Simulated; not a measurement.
# Se4Hg2S4, r2SCAN: a self-consistent calculation at fixed positions

Program: an electronic-structure code (development build), plane waves with its own PAW datasets. The cell is a known structure type with other elements put in, then strained and with its atoms displaced. It was generated, and needn't be a real material.

## Input

Lengths are in Å, energies in eV and positions fractional. Keys for the starting density, mixing and convergence are left out.

```yaml
crystal:
  lattice:
    - [4.15139, 0.032626, -0.028858]
    - [0.064655, 8.358913, 0.145277]
    - [-2.035974, 0.098498, 6.453489]
  atoms:
    - { symbol: Se, position: [0.640798, 0.143873, 0.40689] }
    - { symbol: Se, position: [0.389059, 0.645926, 0.091556] }
    - { symbol: Se, position: [0.346454, 0.842328, 0.582345] }
    - { symbol: Se, position: [0.618851, 0.348432, 0.922476] }
    - { symbol: Hg, position: [0.995185, 0.993391, 0.000774] }
    - { symbol: Hg, position: [0.018504, 0.501474, 0.530738] }
    - { symbol: S, position: [0.172719, 0.356307, 0.235139] }
    - { symbol: S, position: [0.815595, 0.86674, 0.271463] }
    - { symbol: S, position: [0.800002, 0.626832, 0.76067] }
    - { symbol: S, position: [0.170725, 0.145873, 0.723402] }
kpoints:
  mp_grid: { grid: [5, 2, 3], shift: [0.0, 0.5, 0.0] }
magnetization:
  spin_polarized: false
scf:
  occupations: { method: gaussian, width: 0.0241 }
  lower_state_search: "off"
hamiltonian:
  pseudopotentials: { kind: paw }
  xc: r2scan
basis:
  ecutwfc: 500
```

## Result

- Free energy: -53186.5288 eV per cell, -5318.6529 eV per atom (its zero depends on the PAW datasets)
- Energy extrapolated to zero smearing: -53186.5277 eV per cell
- Valence electrons: 128
- k-points at the start of the run: 15
- Spin: not polarised

Electrons near each atom are the smooth valence density's integral over a sphere (radii in Å: Se 1.40, Hg 1.40, S 1.32). The spheres may overlap, only waves up to 11 Å⁻¹ are summed, and the values aren't ionic charges.

| Atom | Electrons |
|---|---|
| Se 1 | 14.77 |
| Se 2 | 14.71 |
| Se 3 | 14.77 |
| Se 4 | 14.75 |
| Hg 5 | 18.54 |
| Hg 6 | 18.61 |
| S 7 | 5.08 |
| S 8 | 5.17 |
| S 9 | 5.22 |
| S 10 | 5.12 |

Long-wave Fourier components of the smooth valence density, as its integral over the cell times exp(-iG·r), in electrons:

| h k l | d, Å | Re | Im |
|---|---|---|---|
| 0 1 0 | 8.354 | -0.57 | 0.75 |
| 0 0 1 | 6.436 | -0.07 | 1.39 |
| 0 1 1 | 5.188 | 3.68 | -5.21 |
| 0 1 -1 | 5.014 | 4.38 | 2.85 |
| 0 2 0 | 4.177 | 12.6 | -0.03 |
| 1 0 -1 | 3.952 | -5.42 | -0.47 |
| 1 0 0 | 3.949 | 1.94 | -1.07 |
| 1 1 0 | 3.606 | 21.8 | 2.29 |
| 1 1 -1 | 3.578 | 25.0 | 1.80 |
| 1 -1 -1 | 3.567 | 26.9 | 0.08 |
| 0 2 1 | 3.562 | -9.85 | 3.91 |
| 1 -1 0 | 3.536 | -16.8 | 2.11 |
| 0 2 -1 | 3.449 | 11.4 | 0.18 |
| 0 0 2 | 3.218 | 35.3 | -5.71 |

This state isn't known to be the ground state.
